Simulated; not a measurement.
# Ni2O2, r2SCAN: a self-consistent calculation at fixed positions

Program: an electronic-structure code (development build), plane waves with its own PAW datasets. The cell is a known structure type with other elements put in, at an estimated volume. It was generated, and needn't be a real material.

## Input

Lengths are in Å, energies in eV and positions fractional. Keys for the starting density, mixing and convergence are left out.

```yaml
crystal:
  lattice:
    - [4.09974711, 2.04987355, 2.04987355]
    - [2.04987355, 4.09974711, 2.04987355]
    - [2.04987355, 2.04987355, 4.09974711]
  atoms:
    - { symbol: Ni, position: [0.0, 0.0, 0.0], spin: 2.0 }
    - { symbol: Ni, position: [0.5, 0.5, 0.5], spin: -2.0 }
    - { symbol: O, position: [0.25, 0.25, 0.25] }
    - { symbol: O, position: [0.75, 0.75, 0.75] }
kpoints:
  mp_grid: { grid: [7, 7, 7], shift: [0.0, 0.0, 0.0] }
magnetization:
  spin_polarized: true
scf:
  occupations: { method: fermi_dirac, width: 0.0104 }
hamiltonian:
  pseudopotentials: { kind: paw }
  xc: r2scan
basis:
  ecutwfc: 500
```

## Result

- Free energy: -12827.1627 eV per cell, -3206.7907 eV per atom (its zero depends on the PAW datasets)
- Energy extrapolated to zero smearing: -12827.1627 eV per cell
- Valence electrons: 48
- k-points at the start of the run: 44
- Spin: collinear
- Total spin moment of the cell: about 0.0 μB

Electrons near each atom are the smooth valence density's integral over a sphere (radii in Å: Ni 1.38, O 0.95). The spheres may overlap, only waves up to 11 Å⁻¹ are summed, and the values aren't ionic charges. The spin moments are the program's own, from other spheres that don't overlap.

| Atom | Electrons | Spin moment, μB |
|---|---|---|
| Ni 1 | 17.88 | 1.55 |
| Ni 2 | 17.88 | -1.55 |
| O 3 | 5.77 | 0.00 |
| O 4 | 5.77 | 0.00 |

Long-wave Fourier components of the smooth valence density, as its integral over the cell times exp(-iG·r), in electrons:

| h k l | d, Å | Re | Im |
|---|---|---|---|
| 0 1 1 | 2.367 | 16.3 | 0.00 |
| 1 0 1 | 2.367 | 16.3 | 0.00 |
| 1 1 0 | 2.367 | 16.3 | 0.00 |
| 2 2 2 | 2.367 | 16.3 | 0.00 |
| 1 1 2 | 2.050 | 27.7 | 0.00 |
| 2 1 1 | 2.050 | 27.7 | 0.00 |
| 1 2 1 | 2.050 | 27.7 | 0.00 |
| 1 0 -1 | 1.450 | 18.5 | 0.00 |
| 1 -1 0 | 1.450 | 18.5 | 0.00 |
| 0 1 -1 | 1.450 | 18.5 | 0.00 |
| 2 3 3 | 1.450 | 18.4 | 0.00 |
| 3 2 3 | 1.450 | 18.4 | 0.00 |
| 3 3 2 | 1.450 | 18.4 | 0.00 |
| 0 0 2 | 1.236 | 9.79 | 0.00 |

This state isn't known to be the ground state.
